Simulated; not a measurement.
# Mn2Al2F10, RPBE: a self-consistent calculation at fixed positions

Program: an electronic-structure code (development build), plane waves with its own PAW datasets. The cell is a slab in vacuum. It was generated, and needn't be a real material.

## Input

Lengths are in Å, energies in eV and positions fractional. Keys for the starting density, mixing and convergence are left out.

```yaml
crystal:
  lattice:
    - [9.67529, 0.0, 0.0]
    - [-0.106487, 3.671009, 0.0]
    - [0.0, 0.0, 21.06089053]
  atoms:
    - { symbol: Mn, position: [0.991221, 0.749537, 0.50000728] }
    - { symbol: Mn, position: [0.492168, 0.702378, 0.49990607] }
    - { symbol: Al, position: [0.747661, 0.284415, 0.40468972] }
    - { symbol: Al, position: [0.263187, 0.23023, 0.59640833] }
    - { symbol: F, position: [0.882779, 0.761288, 0.58089018] }
    - { symbol: F, position: [0.401076, 0.733618, 0.42477401] }
    - { symbol: F, position: [0.126059, 0.764111, 0.42238279] }
    - { symbol: F, position: [0.61672, 0.690505, 0.58751946] }
    - { symbol: F, position: [0.880464, 0.224442, 0.46659761] }
    - { symbol: F, position: [0.385394, 0.22229, 0.53956732] }
    - { symbol: F, position: [0.115348, 0.253378, 0.54034587] }
    - { symbol: F, position: [0.613829, 0.225648, 0.46132171] }
    - { symbol: F, position: [0.743409, 0.726726, 0.40359167] }
    - { symbol: F, position: [0.245535, 0.747115, 0.59517005] }
kpoints:
  mp_grid: { grid: [2, 5, 1], shift: [0.0, 0.5, 0.0] }
magnetization:
  spin_polarized: false
scf:
  occupations: { method: methfessel_paxton, width: 0.0845 }
  lower_state_search: "off"
hamiltonian:
  pseudopotentials: { kind: paw }
  xc: rpbe
efield:
  axis: 3
  dipole_correction: true
basis:
  ecutwfc: 420
```

## Result

- Free energy: -16989.2885 eV per cell, -1213.5206 eV per atom (its zero depends on the PAW datasets)
- Energy extrapolated to zero smearing: -16989.2768 eV per cell
- Valence electrons: 106
- k-points at the start of the run: 6
- Spin: not polarised

Electrons near each atom are the smooth valence density's integral over a sphere (radii in Å: Mn 1.40, Al 1.40, F 0.96). The spheres may overlap, only waves up to 11 Å⁻¹ are summed, and the values aren't ionic charges.

| Atom | Electrons |
|---|---|
| Mn 1 | 13.93 |
| Mn 2 | 14.21 |
| Al 3 | 3.85 |
| Al 4 | 3.66 |
| F 5 | 6.57 |
| F 6 | 6.64 |
| F 7 | 6.57 |
| F 8 | 6.55 |
| F 9 | 6.73 |
| F 10 | 6.78 |
| F 11 | 6.72 |
| F 12 | 6.75 |
| F 13 | 6.82 |
| F 14 | 6.79 |

Long-wave Fourier components of the smooth valence density, as its integral over the cell times exp(-iG·r), in electrons:

| h k l | d, Å | Re | Im |
|---|---|---|---|
| 0 0 1 | 21.061 | -97.4 | 0.91 |
| 0 0 2 | 10.530 | 74.5 | -1.30 |
| 1 0 0 | 9.671 | -1.25 | 0.58 |
| 1 0 1 | 8.789 | 6.37 | 0.15 |
| 1 0 -1 | 8.789 | -4.39 | -0.80 |
| 1 0 2 | 7.123 | -9.15 | -1.28 |
| 1 0 -2 | 7.123 | 8.51 | 0.72 |
| 0 0 3 | 7.020 | -44.9 | 0.89 |
| 1 0 3 | 5.681 | 9.20 | 2.37 |
| 1 0 -3 | 5.681 | -10.2 | -0.71 |
| 0 0 4 | 5.265 | 17.3 | 0.26 |
| 2 0 0 | 4.836 | 15.7 | 1.40 |
| 2 0 1 | 4.713 | -18.2 | -1.90 |
| 2 0 -1 | 4.713 | -17.4 | -1.71 |

This state isn't known to be the ground state.
